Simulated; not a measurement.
# LiRhF6, a composed functional: a self-consistent calculation at fixed positions

Program: an electronic-structure code (development build), plane waves with its own PAW datasets. The cell is strained, with displaced atoms. It was generated, and needn't be a real material.

## Input

Lengths are in Å, energies in eV and positions fractional. Keys for the starting density, mixing and convergence are left out.

```yaml
crystal:
  lattice:
    - [2.530805, 4.235739, -0.122574]
    - [-2.427331, 4.175998, -0.057779]
    - [-0.092825, -2.897656, 4.503712]
  atoms:
    - { symbol: Li, position: [0.479235, 0.532762, 0.534625] }
    - { symbol: Rh, position: [0.024549, 0.986507, 0.995601] }
    - { symbol: F, position: [0.307578, 0.864867, 0.778442] }
    - { symbol: F, position: [0.655836, 0.286986, 0.761168] }
    - { symbol: F, position: [0.905556, 0.634424, 0.803249] }
    - { symbol: F, position: [0.768865, 0.090967, 0.257984] }
    - { symbol: F, position: [0.352611, 0.778875, 0.23138] }
    - { symbol: F, position: [0.093772, 0.337448, 0.233511] }
kpoints:
  mp_grid: { grid: [5, 5, 4], shift: [0.0, 0.5, 0.5] }
magnetization:
  spin_polarized: false
scf:
  occupations: { method: fermi_dirac }
  lower_state_search: "off"
hamiltonian:
  pseudopotentials: { kind: paw }
  xc: { exchange: r2scan, correlation: pbe }
basis:
  ecutwfc: 500
```

## Result

- Free energy: -11474.1189 eV per cell, -1434.2649 eV per atom (its zero depends on the PAW datasets)
- Energy extrapolated to zero smearing: -11473.9810 eV per cell
- Valence electrons: 62
- k-points at the start of the run: 50
- Spin: not polarised

Electrons near each atom are the smooth valence density's integral over a sphere (radii in Å: Li 1.40, Rh 1.40, F 0.96). The spheres may overlap, only waves up to 11 Å⁻¹ are summed, and the values aren't ionic charges.

| Atom | Electrons |
|---|---|
| Li 1 | 4.60 |
| Rh 2 | 18.42 |
| F 3 | 6.73 |
| F 4 | 6.75 |
| F 5 | 6.81 |
| F 6 | 6.66 |
| F 7 | 6.89 |
| F 8 | 6.91 |

Long-wave Fourier components of the smooth valence density, as the integral over the cell of the density times exp(-iG·r), in electrons:

| h k l | d, Å | Re | Im |
|---|---|---|---|
| 0 0 1 | 4.439 | 15.6 | 0.54 |
| 1 1 -1 | 4.057 | 9.47 | -3.34 |
| 1 0 0 | 4.052 | 11.8 | -1.51 |
| 0 1 0 | 4.028 | 12.1 | 2.12 |
| 1 0 -1 | 3.695 | 19.1 | 0.67 |
| 0 1 -1 | 3.567 | 17.6 | 7.08 |
| 1 1 0 | 3.488 | 18.5 | -4.80 |
| 1 1 -2 | 2.665 | 6.79 | 3.79 |
| 0 1 1 | 2.616 | 5.29 | -1.41 |
| 1 0 1 | 2.582 | 7.61 | -4.28 |
| 1 -1 0 | 2.478 | -4.68 | -0.27 |
| 2 1 -1 | 2.464 | 3.40 | -2.12 |
| 1 2 -1 | 2.415 | -6.38 | 0.43 |
| 1 0 -2 | 2.312 | 8.44 | -4.14 |

This state isn't known to be the ground state.
